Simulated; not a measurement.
# Mn2As2O7, r2SCAN: a self-consistent calculation at fixed positions

Program: an electronic-structure code (development build), plane waves with its own PAW datasets. The cell is a known structure type with other elements put in, at an estimated volume. It was generated, and needn't be a real material.

## Input

Lengths are in Å, energies in eV and positions fractional. Keys for the starting density, mixing and convergence are left out.

```yaml
crystal:
  lattice:
    - [3.54065021, 4.12870516, 0.0]
    - [3.54065021, -4.12870516, 0.0]
    - [1.67679005, 0.0, -4.55589637]
  atoms:
    - { symbol: Mn, position: [0.314, 0.686, 0.5] }
    - { symbol: Mn, position: [0.686, 0.314, 0.5] }
    - { symbol: As, position: [0.204, 0.204, 0.095] }
    - { symbol: As, position: [0.796, 0.796, 0.905] }
    - { symbol: O, position: [0.0, 0.0, 0.0] }
    - { symbol: O, position: [0.397, 0.397, 0.762] }
    - { symbol: O, position: [0.603, 0.603, 0.238] }
    - { symbol: O, position: [0.39, 0.06, 0.303] }
    - { symbol: O, position: [0.94, 0.61, 0.697] }
    - { symbol: O, position: [0.61, 0.94, 0.697] }
    - { symbol: O, position: [0.06, 0.39, 0.303] }
kpoints:
  mp_grid: { grid: [4, 4, 4], shift: [0.5, 0.5, 0.0] }
magnetization:
  spin_polarized: false
scf:
  occupations: { method: fermi_dirac }
  lower_state_search: "off"
hamiltonian:
  pseudopotentials: { kind: paw }
  xc: r2scan
basis:
  ecutwfc: 500
```

## Result

- Free energy: -21508.7875 eV per cell, -1955.3443 eV per atom (its zero depends on the PAW datasets)
- Energy extrapolated to zero smearing: -21508.6004 eV per cell
- Valence electrons: 102
- k-points at the start of the run: 22
- Spin: not polarised

Electrons near each atom are the smooth valence density's integral over a sphere (radii in Å: Mn 1.40, As 1.40, O 0.95). The spheres may overlap, only waves up to 11 Å⁻¹ are summed, and the values aren't ionic charges.

| Atom | Electrons |
|---|---|
| Mn 1 | 14.74 |
| Mn 2 | 14.74 |
| As 3 | 16.45 |
| As 4 | 16.45 |
| O 5 | 6.03 |
| O 6 | 5.85 |
| O 7 | 5.85 |
| O 8 | 5.76 |
| O 9 | 5.76 |
| O 10 | 5.76 |
| O 11 | 5.76 |

Long-wave Fourier components of the smooth valence density, as its integral over the cell times exp(-iG·r), in electrons:

| h k l | d, Å | Re | Im |
|---|---|---|---|
| 0 1 0 | 5.177 | -4.56 | 0.00 |
| 1 0 0 | 5.177 | -4.56 | 0.00 |
| 0 0 1 | 4.556 | -5.92 | 0.00 |
| 1 -1 0 | 4.129 | 11.9 | 0.00 |
| 0 1 1 | 3.994 | 2.74 | 0.00 |
| 1 0 1 | 3.994 | 2.74 | 0.00 |
| 1 1 0 | 3.323 | -6.32 | 0.00 |
| 1 1 1 | 3.277 | -46.1 | 0.00 |
| 1 -1 1 | 3.059 | 38.8 | 0.00 |
| 1 -1 -1 | 3.059 | 38.8 | 0.00 |
| 0 1 -1 | 3.039 | 29.9 | 0.00 |
| 1 0 -1 | 3.039 | 29.9 | 0.00 |
| 0 2 0 | 2.589 | -14.5 | 0.00 |
| 2 0 0 | 2.589 | -14.5 | 0.00 |

This state isn't known to be the ground state.
